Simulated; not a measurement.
# TbRh2Rb, PBEsol: a self-consistent calculation at fixed positions

Program: an electronic-structure code (development build), plane waves with its own PAW datasets. The cell is a known structure type with other elements put in, at an estimated volume. It was generated, and needn't be a real material.

## Input

Lengths are in Å, energies in eV and positions fractional. Keys for the starting density, mixing and convergence are left out.

```yaml
crystal:
  lattice:
    - [1.948694, 3.375233, 0.0]
    - [-1.948694, 3.375233, 0.0]
    - [-1.948694, 1.125074, 7.283405]
  atoms:
    - { symbol: Tb, position: [0.5, 0.0, 0.5] }
    - { symbol: Rh, position: [0.2315, 0.537, 0.6945] }
    - { symbol: Rh, position: [0.7685, 0.463, 0.3055] }
    - { symbol: Rb, position: [0.0, 0.0, 0.0] }
kpoints:
  mp_grid: { grid: [5, 6, 3], shift: [0.0, 0.0, 0.0] }
magnetization:
  spin_polarized: false
scf:
  occupations: { method: fermi_dirac }
  lower_state_search: "off"
hamiltonian:
  pseudopotentials: { kind: paw }
  xc: pbesol
basis:
  ecutwfc: 420
```

## Result

- Free energy: -25724.8049 eV per cell, -6431.2012 eV per atom (its zero depends on the PAW datasets)
- Energy extrapolated to zero smearing: -25724.4191 eV per cell
- Valence electrons: 62
- k-points at the start of the run: 46
- Spin: not polarised

Electrons near each atom are the smooth valence density's integral over a sphere (radii in Å: Tb 1.40, Rh 1.40, Rb 1.40). The spheres may overlap, only waves up to 11 Å⁻¹ are summed, and the values aren't ionic charges.

| Atom | Electrons |
|---|---|
| Tb 1 | 17.24 |
| Rh 2 | 16.22 |
| Rh 3 | 16.22 |
| Rb 4 | 7.54 |

Long-wave Fourier components of the smooth valence density, as its integral over the cell times exp(-iG·r), in electrons:

| h k l | d, Å | Re | Im |
|---|---|---|---|
| 0 0 1 | 7.283 | -20.3 | 0.00 |
| 0 0 2 | 3.642 | -0.54 | 0.00 |
| 1 0 0 | 3.336 | -5.11 | 0.00 |
| 0 1 1 | 3.336 | -5.11 | 0.00 |
| 1 1 0 | 3.336 | -5.11 | 0.00 |
| 0 1 0 | 3.225 | -5.35 | 0.00 |
| 1 0 -1 | 3.225 | -5.34 | 0.00 |
| 1 1 1 | 3.225 | -5.34 | 0.00 |
| 0 1 2 | 2.871 | 33.6 | 0.00 |
| 1 0 1 | 2.871 | 33.6 | 0.00 |
| 1 1 -1 | 2.871 | 33.6 | 0.00 |
| 0 1 -1 | 2.671 | 3.65 | 0.00 |
| 1 0 -2 | 2.671 | 3.65 | 0.00 |
| 1 1 2 | 2.671 | 3.65 | 0.00 |

This state isn't known to be the ground state.
